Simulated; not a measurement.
# Ba2Al2Ge2H2, PBE: a self-consistent calculation at fixed positions

Program: an electronic-structure code (development build), plane waves with its own PAW datasets. The cell is strained, with displaced atoms. It was generated, and needn't be a real material.

## Input

Lengths are in Å, energies in eV and positions fractional. Keys for the starting density, mixing and convergence are left out.

```yaml
crystal:
  lattice:
    - [6.840658, 3.967618, -0.082136]
    - [-2.164799, 3.767704, -0.098091]
    - [0.009577, -0.130448, 5.173245]
  atoms:
    - { symbol: Ba, position: [0.004047, 0.996654, 0.998725] }
    - { symbol: Ba, position: [0.501391, 0.50522, 0.99878] }
    - { symbol: Al, position: [0.338162, 0.003127, 0.53719] }
    - { symbol: Al, position: [0.829861, 0.498968, 0.540814] }
    - { symbol: Ge, position: [0.169508, 0.496089, 0.453174] }
    - { symbol: Ge, position: [0.670269, 0.001787, 0.454591] }
    - { symbol: H, position: [0.332469, 0.993038, 0.877246] }
    - { symbol: H, position: [0.82924, 0.502197, 0.867809] }
kpoints:
  mp_grid: { grid: [3, 4, 4], shift: [0.5, 0.0, 0.0] }
magnetization:
  spin_polarized: false
scf:
  occupations: { method: fermi_dirac }
  lower_state_search: "off"
hamiltonian:
  pseudopotentials: { kind: paw }
  xc: pbe
basis:
  ecutwfc: 420
```

## Result

- Free energy: -21599.8170 eV per cell, -2699.9771 eV per atom (its zero depends on the PAW datasets)
- Energy extrapolated to zero smearing: -21599.8137 eV per cell
- Valence electrons: 56
- k-points at the start of the run: 26
- Spin: not polarised

Electrons near each atom are the smooth valence density's integral over a sphere (radii in Å: Ba 1.40, Al 1.40, Ge 1.40, H 0.66). The spheres may overlap, only waves up to 11 Å⁻¹ are summed, and the values aren't ionic charges.

| Atom | Electrons |
|---|---|
| Ba 1 | 7.37 |
| Ba 2 | 7.37 |
| Al 3 | 2.11 |
| Al 4 | 2.15 |
| Ge 5 | 12.94 |
| Ge 6 | 12.97 |
| H 7 | 0.68 |
| H 8 | 0.69 |

Long-wave Fourier components of the smooth valence density, as its integral over the cell times exp(-iG·r), in electrons:

| h k l | d, Å | Re | Im |
|---|---|---|---|
| 1 0 0 | 7.907 | -0.07 | -0.04 |
| 0 0 1 | 5.168 | -12.2 | -4.71 |
| 1 0 -1 | 4.369 | 0.15 | -0.15 |
| 0 1 0 | 4.342 | 0.01 | -0.09 |
| 1 0 1 | 4.285 | -0.16 | -0.25 |
| 2 0 0 | 3.953 | -3.79 | -15.9 |
| 1 1 0 | 3.811 | -2.87 | 15.8 |
| 1 -1 0 | 3.800 | -2.61 | 16.0 |
| 0 1 -1 | 3.401 | 0.14 | 0.60 |
| 0 1 1 | 3.253 | -0.14 | 0.64 |
| 2 0 -1 | 3.173 | 24.0 | 13.5 |
| 1 1 -1 | 3.143 | 10.6 | -19.0 |
| 2 0 1 | 3.108 | 11.4 | 18.1 |
| 1 -1 1 | 3.106 | 22.5 | -14.7 |

This state isn't known to be the ground state.
